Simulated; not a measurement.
# PbTiO3, a composed functional: a self-consistent calculation at fixed positions

Program: an electronic-structure code (development build), plane waves with its own PAW datasets. The cell matches entry 9011191 of the Crystallography Open Database, at 0.967 times its volume per atom.

## Input

Lengths are in Å, energies in eV and positions fractional. Keys for the starting density, mixing and convergence are left out.

```yaml
crystal:
  lattice:
    - [3.85508575, 0.0, 0.0]
    - [0.0, 3.85508575, 0.0]
    - [0.0, 0.0, 4.12006728]
  atoms:
    - { symbol: Pb, position: [0.0, 0.0, 0.0] }
    - { symbol: Ti, position: [0.5, 0.5, 0.541] }
    - { symbol: O, position: [0.5, 0.5, 0.1148] }
    - { symbol: O, position: [0.5, 0.0, 0.6208] }
    - { symbol: O, position: [0.0, 0.5, 0.6208] }
kpoints:
  mp_grid: { grid: [5, 5, 5], shift: [0.0, 0.0, 0.0] }
magnetization:
  spin_polarized: false
scf:
  occupations: { method: fermi_dirac }
  lower_state_search: "off"
hamiltonian:
  pseudopotentials: { kind: paw }
  xc: { exchange: b88, correlation: lda }
basis:
  ecutwfc: 420
```

## Result

- Free energy: -16308.7893 eV per cell, -3261.7579 eV per atom (its zero depends on the PAW datasets)
- Energy extrapolated to zero smearing: -16308.7893 eV per cell
- Valence electrons: 44
- k-points at the start of the run: 18
- Spin: not polarised

Electrons near each atom are the smooth valence density's integral over a sphere (radii in Å: Pb 1.40, Ti 1.40, O 0.95). The spheres may overlap, only waves up to 11 Å⁻¹ are summed, and the values aren't ionic charges.

| Atom | Electrons |
|---|---|
| Pb 1 | 11.89 |
| Ti 2 | 12.20 |
| O 3 | 5.76 |
| O 4 | 5.78 |
| O 5 | 5.78 |

Long-wave Fourier components of the smooth valence density, as its integral over the cell times exp(-iG·r), in electrons:

| h k l | d, Å | Re | Im |
|---|---|---|---|
| 0 0 1 | 4.120 | -2.55 | 5.92 |
| 0 1 0 | 3.855 | -4.37 | 0.00 |
| 1 0 0 | 3.855 | -4.37 | 0.00 |
| 0 1 1 | 2.815 | 10.4 | 1.11 |
| 0 1 -1 | 2.815 | 10.4 | -1.11 |
| 1 0 1 | 2.815 | 10.4 | 1.11 |
| 1 0 -1 | 2.815 | 10.4 | -1.11 |
| 1 1 0 | 2.726 | 9.13 | 0.00 |
| 1 -1 0 | 2.726 | 9.13 | 0.00 |
| 1 1 1 | 2.273 | 7.84 | -5.98 |
| 1 1 -1 | 2.273 | 7.84 | 5.98 |
| 1 -1 1 | 2.273 | 7.84 | -5.98 |
| 1 -1 -1 | 2.273 | 7.84 | 5.98 |
| 0 0 2 | 2.060 | 9.57 | -12.1 |

This state isn't known to be the ground state.
